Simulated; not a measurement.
# Co2Sb2S2, HSE06: a self-consistent calculation at fixed positions

Program: an electronic-structure code (development build), plane waves with its own PAW datasets. The cell is strained, with displaced atoms. It was generated, and needn't be a real material.

## Input

Lengths are in Å, energies in eV and positions fractional. Keys for the starting density, mixing and convergence are left out.

```yaml
crystal:
  lattice:
    - [4.833872, 0.017144, 0.031585]
    - [0.020588, 5.742545, -0.035056]
    - [0.023385, -0.021613, 3.591636]
  atoms:
    - { symbol: Co, position: [0.276552, 0.991384, 0.009565], spin: 3.0 }
    - { symbol: Co, position: [0.710769, 0.481887, 0.492182], spin: 3.0 }
    - { symbol: Sb, position: [0.040439, 0.360742, 0.971612] }
    - { symbol: Sb, position: [0.949732, 0.889871, 0.528907] }
    - { symbol: S, position: [0.457278, 0.640046, 0.021331] }
    - { symbol: S, position: [0.542085, 0.159966, 0.476628] }
kpoints:
  mp_grid: { grid: [2, 2, 3], shift: [0, 0, 0] }
magnetization:
  spin_polarized: true
scf:
  occupations: { method: fermi_dirac }
hamiltonian:
  pseudopotentials: { kind: paw }
  xc: hse06
basis:
  ecutwfc: 420
```

## Result

The hybrid ran on the mesh above. Its free energy and density were then corrected to a 4×3×5 mesh, by adding the change that a PBE run showed between the two meshes.

- Free energy: -25032.0998 eV per cell, -4172.0166 eV per atom (its zero depends on the PAW datasets)
- Valence electrons: 76
- k-points at the start of the run: 8
- Spin: collinear, with every site's spin moment under 0.01 μB

Electrons near each atom are the smooth valence density's integral over a sphere (radii in Å: Co 1.39, Sb 1.40, S 1.32). The spheres may overlap, only waves up to 11 Å⁻¹ are summed, and the values aren't ionic charges.

| Atom | Electrons |
|---|---|
| Co 1 | 17.27 |
| Co 2 | 17.39 |
| Sb 3 | 13.25 |
| Sb 4 | 13.24 |
| S 5 | 5.49 |
| S 6 | 5.66 |

Long-wave Fourier components of the smooth valence density, as its integral over the cell times exp(-iG·r), in electrons:

| h k l | d, Å | Re | Im |
|---|---|---|---|
| 0 1 0 | 5.742 | 1.21 | -2.89 |
| 1 0 0 | 4.833 | 8.21 | 0.43 |
| 1 1 0 | 3.711 | 2.29 | -22.9 |
| 1 -1 0 | 3.685 | 2.82 | -21.0 |
| 0 0 1 | 3.591 | 0.01 | 1.15 |
| 0 1 -1 | 3.062 | 9.77 | -6.12 |
| 0 1 1 | 3.028 | 10.0 | -5.91 |
| 1 0 1 | 2.901 | 0.90 | -26.6 |
| 0 2 0 | 2.871 | 23.0 | 16.4 |
| 1 0 -1 | 2.865 | 1.36 | -34.0 |
| 1 -1 1 | 2.595 | -14.0 | 13.8 |
| 1 1 1 | 2.583 | -14.9 | -15.1 |
| 1 1 -1 | 2.578 | -11.9 | -13.7 |
| 1 -1 -1 | 2.549 | -10.1 | 11.7 |

This state isn't known to be the ground state. A hybrid can settle in a wrong state on a partly filled d or f shell, so these values are doubtful.
